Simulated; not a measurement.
# Na4Mg2Sn2, r2SCAN: a self-consistent calculation at fixed positions

Program: an electronic-structure code (development build), plane waves with its own PAW datasets. The cell is disordered. It was generated, and needn't be a real material.

## Input

Lengths are in Å, energies in eV and positions fractional. Keys for the starting density, mixing and convergence are left out.

```yaml
crystal:
  lattice:
    - [7.069988, -0.029345, -1.184331]
    - [-1.185768, 5.320844, 0.147338]
    - [-1.028259, 0.657505, 6.302933]
  atoms:
    - { symbol: Na, position: [0.831699, 0.42454, 0.804022] }
    - { symbol: Na, position: [0.13415, 0.073731, 0.144086] }
    - { symbol: Na, position: [0.51238, 0.765874, 0.855414] }
    - { symbol: Na, position: [0.995811, 0.497896, 0.339707] }
    - { symbol: Mg, position: [0.553033, 0.609277, 0.353128] }
    - { symbol: Mg, position: [0.950027, 0.944039, 0.55432] }
    - { symbol: Sn, position: [0.584794, 0.148225, 0.193731] }
    - { symbol: Sn, position: [0.352543, 0.258451, 0.646976] }
kpoints:
  mp_grid: { grid: [3, 4, 3], shift: [0.5, 0.5, 0.0] }
magnetization:
  spin_polarized: false
scf:
  occupations: { method: fermi_dirac }
  lower_state_search: "off"
hamiltonian:
  pseudopotentials: { kind: paw }
  xc: r2scan
basis:
  ecutwfc: 500
```

## Result

- Free energy: -21884.3309 eV per cell, -2735.5414 eV per atom (its zero depends on the PAW datasets)
- Energy extrapolated to zero smearing: -21884.2773 eV per cell
- Valence electrons: 84
- k-points at the start of the run: 18
- Spin: not polarised

Electrons near each atom are the smooth valence density's integral over a sphere (radii in Å: Na 1.40, Mg 1.40, Sn 1.40). The spheres may overlap, only waves up to 11 Å⁻¹ are summed, and the values aren't ionic charges.

| Atom | Electrons |
|---|---|
| Na 1 | 8.28 |
| Na 2 | 8.25 |
| Na 3 | 8.27 |
| Na 4 | 8.32 |
| Mg 5 | 8.85 |
| Mg 6 | 8.84 |
| Sn 7 | 12.22 |
| Sn 8 | 12.23 |

Long-wave Fourier components of the smooth valence density, as the integral over the cell of the density times exp(-iG·r), in electrons:

| h k l | d, Å | Re | Im |
|---|---|---|---|
| 1 0 0 | 6.675 | -8.56 | 4.03 |
| 0 0 1 | 6.052 | -8.64 | -4.92 |
| 1 0 -1 | 5.338 | -9.54 | 2.62 |
| 0 1 0 | 5.291 | 0.67 | -11.7 |
| 1 -1 0 | 4.574 | 8.01 | -7.23 |
| 1 -1 -1 | 4.289 | -13.7 | -5.25 |
| 0 1 1 | 4.191 | 3.70 | -4.35 |
| 1 0 1 | 3.941 | -4.27 | 1.15 |
| 1 1 0 | 3.820 | -5.30 | -7.48 |
| 0 1 -1 | 3.804 | 7.14 | 2.21 |
| 1 1 -1 | 3.385 | -3.55 | -8.81 |
| 2 0 -1 | 3.375 | 21.8 | -0.50 |
| 2 0 0 | 3.338 | 22.8 | -1.05 |
| 1 -1 1 | 3.231 | -13.6 | 7.46 |

This state isn't known to be the ground state.
